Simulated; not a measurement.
# CdKNa2O2, a composed functional: a self-consistent calculation at fixed positions

Program: an electronic-structure code (development build), plane waves with its own PAW datasets. The cell is a known structure type with other elements put in, then strained and with its atoms displaced. It was generated, and needn't be a real material.

## Input

Lengths are in Å, energies in eV and positions fractional. Keys for the starting density, mixing and convergence are left out.

```yaml
crystal:
  lattice:
    - [-0.007539, 4.605079, 0.002812]
    - [4.603366, -0.007539, 0.003366]
    - [2.293678, 2.295231, -5.792023]
  atoms:
    - { symbol: Cd, position: [0.992274, 0.988405, 0.002361] }
    - { symbol: K, position: [0.581444, 0.584066, 0.840056] }
    - { symbol: Na, position: [0.25831, 0.7649, 0.466357] }
    - { symbol: Na, position: [0.760494, 0.266439, 0.471371] }
    - { symbol: O, position: [0.832153, 0.832314, 0.339072] }
    - { symbol: O, position: [0.15785, 0.156798, 0.679933] }
kpoints:
  mp_grid: { grid: [4, 4, 3], shift: [0.0, 0.0, 0.5] }
magnetization:
  spin_polarized: false
scf:
  occupations: { method: cold, width: 0.2 }
  lower_state_search: "off"
hamiltonian:
  pseudopotentials: { kind: paw }
  xc: { exchange: r2scan, correlation: pbesol }
basis:
  ecutwfc: 500
```

## Result

- Free energy: -13943.7403 eV per cell, -2323.9567 eV per atom (its zero depends on the PAW datasets)
- Energy extrapolated to zero smearing: -13943.7386 eV per cell
- Valence electrons: 59
- k-points at the start of the run: 26
- Spin: not polarised

Electrons near each atom are the smooth valence density's integral over a sphere (radii in Å: Cd 1.40, K 1.40, Na 1.40, O 0.95). The spheres may overlap, only waves up to 11 Å⁻¹ are summed, and the values aren't ionic charges.

| Atom | Electrons |
|---|---|
| Cd 1 | 19.27 |
| K 2 | 7.85 |
| Na 3 | 8.30 |
| Na 4 | 8.29 |
| O 5 | 5.66 |
| O 6 | 5.66 |

Long-wave Fourier components of the smooth valence density, as its integral over the cell times exp(-iG·r), in electrons:

| h k l | d, Å | Re | Im |
|---|---|---|---|
| 0 0 1 | 5.795 | 0.22 | 3.07 |
| 1 0 0 | 4.281 | 16.3 | 4.11 |
| 0 1 0 | 4.280 | 16.2 | 4.63 |
| 1 0 1 | 4.278 | 15.5 | -2.71 |
| 0 1 1 | 4.276 | 16.1 | -2.13 |
| 1 -1 0 | 3.261 | 15.4 | -0.83 |
| 1 1 1 | 3.250 | 15.3 | 0.85 |
| 1 0 -1 | 2.962 | 4.04 | 4.94 |
| 0 1 -1 | 2.961 | 3.85 | 5.32 |
| 1 0 2 | 2.958 | 4.33 | -3.71 |
| 0 1 2 | 2.957 | 3.30 | -3.71 |
| 0 0 2 | 2.898 | 18.5 | 9.66 |
| 1 -1 1 | 2.842 | 23.9 | 6.89 |
| 1 -1 -1 | 2.842 | 24.2 | -6.41 |

This state isn't known to be the ground state.
